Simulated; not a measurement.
# P4Cr2HoSi2Mn2, a composed functional: a self-consistent calculation at fixed positions

Program: an electronic-structure code (development build), plane waves with its own PAW datasets. The cell is a stack of two films. It was generated, and needn't be a real material.

## Input

Lengths are in Å, energies in eV and positions fractional. Keys for the starting density, mixing and convergence are left out.

```yaml
crystal:
  lattice:
    - [6.068383, -0.001232, -0.000751]
    - [0.994092, 3.279709, -0.048468]
    - [-0.000999, -0.119182, 8.097081]
  atoms:
    - { symbol: P, position: [0.320509, 0.514208, 0.372336] }
    - { symbol: P, position: [0.174334, 0.569491, 0.116713] }
    - { symbol: P, position: [0.73279, 0.236996, 0.118635] }
    - { symbol: P, position: [0.743476, 0.707955, 0.340854] }
    - { symbol: Cr, position: [0.441281, 0.942236, 0.191571] }
    - { symbol: Cr, position: [0.03889, 0.159791, 0.268683] }
    - { symbol: Ho, position: [0.990786, 0.687308, 0.768051] }
    - { symbol: Si, position: [0.361173, 0.983529, 0.918633] }
    - { symbol: Si, position: [0.663107, 0.348932, 0.548887] }
    - { symbol: Mn, position: [0.568182, 0.36298, 0.885471] }
    - { symbol: Mn, position: [0.474394, 0.893069, 0.629064] }
kpoints:
  mp_grid: { grid: [3, 6, 3], shift: [0.0, 0.5, 0.5] }
magnetization:
  spin_polarized: false
scf:
  occupations: { method: fermi_dirac }
  lower_state_search: "off"
hamiltonian:
  pseudopotentials: { kind: paw }
  xc: { exchange: { b88: 0.8, slater: 0.2 }, correlation: lyp }
basis:
  ecutwfc: 420
```

## Result

- Free energy: -30042.1177 eV per cell, -2731.1016 eV per atom (its zero depends on the PAW datasets)
- Energy extrapolated to zero smearing: -30041.6359 eV per cell
- Valence electrons: 107
- k-points at the start of the run: 27
- Spin: not polarised

Electrons near each atom are the smooth valence density's integral over a sphere (radii in Å: P 1.39, Cr 1.40, Ho 1.40, Si 1.40, Mn 1.40). The spheres may overlap, only waves up to 11 Å⁻¹ are summed, and the values aren't ionic charges.

| Atom | Electrons |
|---|---|
| P 1 | 4.99 |
| P 2 | 5.27 |
| P 3 | 5.16 |
| P 4 | 5.17 |
| Cr 5 | 14.52 |
| Cr 6 | 14.30 |
| Ho 7 | 18.98 |
| Si 8 | 4.28 |
| Si 9 | 4.24 |
| Mn 10 | 15.28 |
| Mn 11 | 15.01 |

Long-wave Fourier components of the smooth valence density, as its integral over the cell times exp(-iG·r), in electrons:

| h k l | d, Å | Re | Im |
|---|---|---|---|
| 0 0 1 | 8.094 | 7.11 | 3.71 |
| 1 0 0 | 5.808 | -10.8 | -1.95 |
| 1 0 1 | 4.737 | -10.3 | -0.62 |
| 1 0 -1 | 4.700 | 7.01 | 3.09 |
| 0 0 2 | 4.047 | -31.9 | -0.99 |
| 1 0 2 | 3.333 | -24.7 | 15.2 |
| 1 0 -2 | 3.308 | -11.8 | -6.07 |
| 1 1 0 | 3.293 | -6.33 | -4.41 |
| 0 1 0 | 3.279 | 6.78 | 6.96 |
| 1 1 -1 | 3.077 | 30.5 | 10.5 |
| 0 1 -1 | 3.071 | 9.17 | 6.17 |
| 1 1 1 | 3.024 | -13.3 | 7.52 |
| 0 1 1 | 3.008 | -22.5 | -21.9 |
| 2 0 0 | 2.904 | 38.8 | -1.71 |

This state isn't known to be the ground state.
